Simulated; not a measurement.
# BPd3Nd, PBE: a self-consistent calculation at fixed positions

Program: an electronic-structure code (development build), plane waves with its own PAW datasets. The cell is strained, with displaced atoms. It was generated, and needn't be a real material.

## Input

Lengths are in Å, energies in eV and positions fractional. Keys for the starting density, mixing and convergence are left out.

```yaml
crystal:
  lattice:
    - [4.324749, 0.001251, 0.025855]
    - [0.001251, 4.269351, 0.009804]
    - [0.025855, 0.009804, 4.286313]
  atoms:
    - { symbol: B, position: [0.474468, 0.580554, 0.469048] }
    - { symbol: Pd, position: [0.014987, 0.499254, 0.561854] }
    - { symbol: Pd, position: [0.510051, 0.970553, 0.483824] }
    - { symbol: Pd, position: [0.530818, 0.492047, 0.941673] }
    - { symbol: Nd, position: [0.967761, 0.021426, 0.97214] }
kpoints:
  mp_grid: { grid: [4, 4, 4], shift: [0.5, 0.0, 0.0] }
magnetization:
  spin_polarized: false
scf:
  occupations: { method: fermi_dirac }
  lower_state_search: "off"
hamiltonian:
  pseudopotentials: { kind: paw }
  xc: pbe
basis:
  ecutwfc: 420
```

## Result

- Free energy: -28404.4482 eV per cell, -5680.8896 eV per atom (its zero depends on the PAW datasets)
- Energy extrapolated to zero smearing: -28404.1319 eV per cell
- Valence electrons: 71
- k-points at the start of the run: 32
- Spin: not polarised

Electrons near each atom are the smooth valence density's integral over a sphere (radii in Å: B 1.15, Pd 1.40, Nd 1.40). The spheres may overlap, only waves up to 11 Å⁻¹ are summed, and the values aren't ionic charges.

| Atom | Electrons |
|---|---|
| B 1 | 3.87 |
| Pd 2 | 17.57 |
| Pd 3 | 17.80 |
| Pd 4 | 17.57 |
| Nd 5 | 11.67 |

Long-wave Fourier components of the smooth valence density, as its integral over the cell times exp(-iG·r), in electrons:

| h k l | d, Å | Re | Im |
|---|---|---|---|
| 1 0 0 | 4.324 | -7.06 | 3.90 |
| 0 0 1 | 4.286 | -7.02 | 10.4 |
| 0 1 0 | 4.269 | -7.20 | 1.63 |
| 1 0 1 | 3.063 | -2.79 | 6.97 |
| 1 1 0 | 3.039 | -3.84 | -2.13 |
| 1 -1 0 | 3.037 | -4.36 | 4.39 |
| 0 1 1 | 3.032 | -3.17 | -12.7 |
| 1 0 -1 | 3.026 | -1.61 | 1.05 |
| 0 1 -1 | 3.018 | -4.68 | 4.18 |
| 1 1 1 | 2.493 | 31.7 | 1.25 |
| 1 -1 1 | 2.484 | 31.6 | -3.18 |
| 1 -1 -1 | 2.472 | 30.3 | -5.86 |
| 1 1 -1 | 2.466 | 31.4 | -1.67 |
| 2 0 0 | 2.162 | 28.0 | -4.00 |

This state isn't known to be the ground state.
